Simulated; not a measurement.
# F6PdZnBa2Te2, r2SCAN: a self-consistent calculation at fixed positions

Program: an electronic-structure code (development build), plane waves with its own PAW datasets. The cell is a stack of two films. It was generated, and needn't be a real material.

## Input

Lengths are in Å, energies in eV and positions fractional. Keys for the starting density, mixing and convergence are left out.

```yaml
crystal:
  lattice:
    - [4.962382, -0.000174, 0.002599]
    - [2.481339, -4.296735, 0.00145]
    - [0.006962, -0.000464, 13.295971]
  atoms:
    - { symbol: F, position: [0.596714, 0.795129, 0.03272] }
    - { symbol: F, position: [0.259151, 0.407179, 0.046704] }
    - { symbol: F, position: [0.945063, 0.119457, 0.041081] }
    - { symbol: F, position: [0.208792, 0.136962, 0.213955] }
    - { symbol: F, position: [0.6081, 0.492018, 0.210194] }
    - { symbol: F, position: [0.884528, 0.765127, 0.207445] }
    - { symbol: Pd, position: [0.936228, 0.458286, 0.146654] }
    - { symbol: Zn, position: [0.295018, 0.787084, 0.310999] }
    - { symbol: Ba, position: [0.20433, 0.449705, 0.442916] }
    - { symbol: Ba, position: [0.503965, 0.802176, 0.747195] }
    - { symbol: Te, position: [0.867093, 0.047227, 0.587045] }
    - { symbol: Te, position: [0.1542, 0.441815, 0.885211] }
kpoints:
  mp_grid: { grid: [4, 4, 2], shift: [0.0, 0.0, 0.0] }
magnetization:
  spin_polarized: false
scf:
  occupations: { method: fermi_dirac, width: 0.0116 }
  lower_state_search: "off"
hamiltonian:
  pseudopotentials: { kind: paw }
  xc: r2scan
basis:
  ecutwfc: 500
```

## Result

- Free energy: -41083.9487 eV per cell, -3423.6624 eV per atom (its zero depends on the PAW datasets)
- Energy extrapolated to zero smearing: -41083.9487 eV per cell
- Valence electrons: 124
- k-points at the start of the run: 20
- Spin: not polarised

Electrons near each atom are the smooth valence density's integral over a sphere (radii in Å: F 0.96, Pd 1.40, Zn 1.40, Ba 1.40, Te 1.40). The spheres may overlap, only waves up to 11 Å⁻¹ are summed, and the values aren't ionic charges.

| Atom | Electrons |
|---|---|
| F 1 | 6.57 |
| F 2 | 6.65 |
| F 3 | 6.60 |
| F 4 | 6.86 |
| F 5 | 6.83 |
| F 6 | 6.96 |
| Pd 7 | 19.15 |
| Zn 8 | 11.35 |
| Ba 9 | 7.41 |
| Ba 10 | 7.35 |
| Te 11 | 14.23 |
| Te 12 | 13.94 |

Long-wave Fourier components of the smooth valence density, as its integral over the cell times exp(-iG·r), in electrons:

| h k l | d, Å | Re | Im |
|---|---|---|---|
| 0 0 1 | 13.296 | 21.1 | -25.8 |
| 0 0 2 | 6.648 | -5.45 | -21.1 |
| 0 0 3 | 4.432 | -11.6 | 11.2 |
| 1 1 0 | 4.298 | -10.9 | -6.00 |
| 1 0 0 | 4.297 | 22.7 | -8.36 |
| 0 1 0 | 4.297 | -14.2 | 1.28 |
| 1 1 1 | 4.090 | -41.0 | -7.94 |
| 1 0 1 | 4.090 | 2.85 | -9.11 |
| 0 1 1 | 4.089 | -16.0 | 6.59 |
| 0 1 -1 | 4.088 | -26.3 | -17.5 |
| 1 1 -1 | 4.088 | -9.57 | -10.7 |
| 1 0 -1 | 4.088 | 9.28 | 3.84 |
| 1 1 2 | 3.611 | -9.38 | 16.1 |
| 1 0 2 | 3.610 | 37.7 | -11.2 |

This state isn't known to be the ground state.
